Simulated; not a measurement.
# FeP, r2SCAN +U: a self-consistent calculation at fixed positions

Program: an electronic-structure code (development build), plane waves with its own PAW datasets. The cell is a known structure type with other elements put in, at an estimated volume. It was generated, and needn't be a real material.

## Input

Lengths are in Å, energies in eV and positions fractional. Keys for the starting density, mixing and convergence are left out.

```yaml
crystal:
  lattice:
    - [0.0, 2.56190106, 2.56190106]
    - [2.56190106, 0.0, 2.56190106]
    - [2.56190106, 2.56190106, 0.0]
  atoms:
    - { symbol: Fe, position: [0.0, 0.0, 0.0], spin: 5.0 }
    - { symbol: P, position: [0.5, 0.5, 0.5] }
kpoints:
  mp_grid: { grid: [6, 6, 6], shift: [0.0, 0.0, 0.0] }
magnetization:
  spin_polarized: true
scf:
  occupations: { method: gaussian, width: 0.0443 }
hamiltonian:
  pseudopotentials: { kind: paw }
  xc: r2scan
  hubbard:
    projectors: all-electron-ortho-atomic
    sites: [{ species: Fe, l: d, u_eff: 2.9 }]
basis:
  ecutwfc: 500
```

## Result

- Free energy: -5243.4744 eV per cell, -2621.7372 eV per atom (its zero depends on the PAW datasets)
- Energy extrapolated to zero smearing: -5243.4737 eV per cell
- Valence electrons: 21
- k-points at the start of the run: 112 (the crystal's symmetry wasn't imposed)
- Spin: collinear
- Total spin moment of the cell: about 3.0 μB

Electrons near each atom are the smooth valence density's integral over a sphere (radii in Å: Fe 1.40, P 1.39). The spheres may overlap, only waves up to 11 Å⁻¹ are summed, and the values aren't ionic charges. The spin moments are the program's own, from other spheres that don't overlap.

| Atom | Electrons | Spin moment, μB |
|---|---|---|
| Fe 1 | 15.21 | 3.33 |
| P 2 | 4.54 | -0.28 |

Eigenvalues of the Hubbard occupation matrices (spin up; spin down):

- Fe 1 3d: 0.94 0.95 0.99 1.00 1.00; 0.04 0.05 0.19 0.25 0.97

Long-wave Fourier components of the smooth valence density, as its integral over the cell times exp(-iG·r), in electrons:

| h k l | d, Å | Re | Im |
|---|---|---|---|
| 0 0 1 | 2.958 | 9.54 | 0.00 |
| 0 1 0 | 2.958 | 9.54 | 0.00 |
| 1 0 0 | 2.958 | 9.47 | 0.00 |
| 1 1 1 | 2.958 | 9.47 | 0.00 |
| 0 1 1 | 2.562 | 11.3 | 0.00 |
| 1 0 1 | 2.562 | 11.4 | 0.00 |
| 1 1 0 | 2.562 | 11.4 | 0.00 |
| 1 1 2 | 1.812 | 7.67 | 0.00 |
| 1 2 1 | 1.812 | 7.67 | 0.00 |
| 1 -1 0 | 1.812 | 7.67 | 0.00 |
| 2 1 1 | 1.812 | 7.51 | 0.00 |
| 0 1 -1 | 1.812 | 7.86 | 0.00 |
| 1 0 -1 | 1.812 | 7.67 | 0.00 |
| 0 1 2 | 1.545 | 6.35 | 0.00 |

This state isn't known to be the ground state.
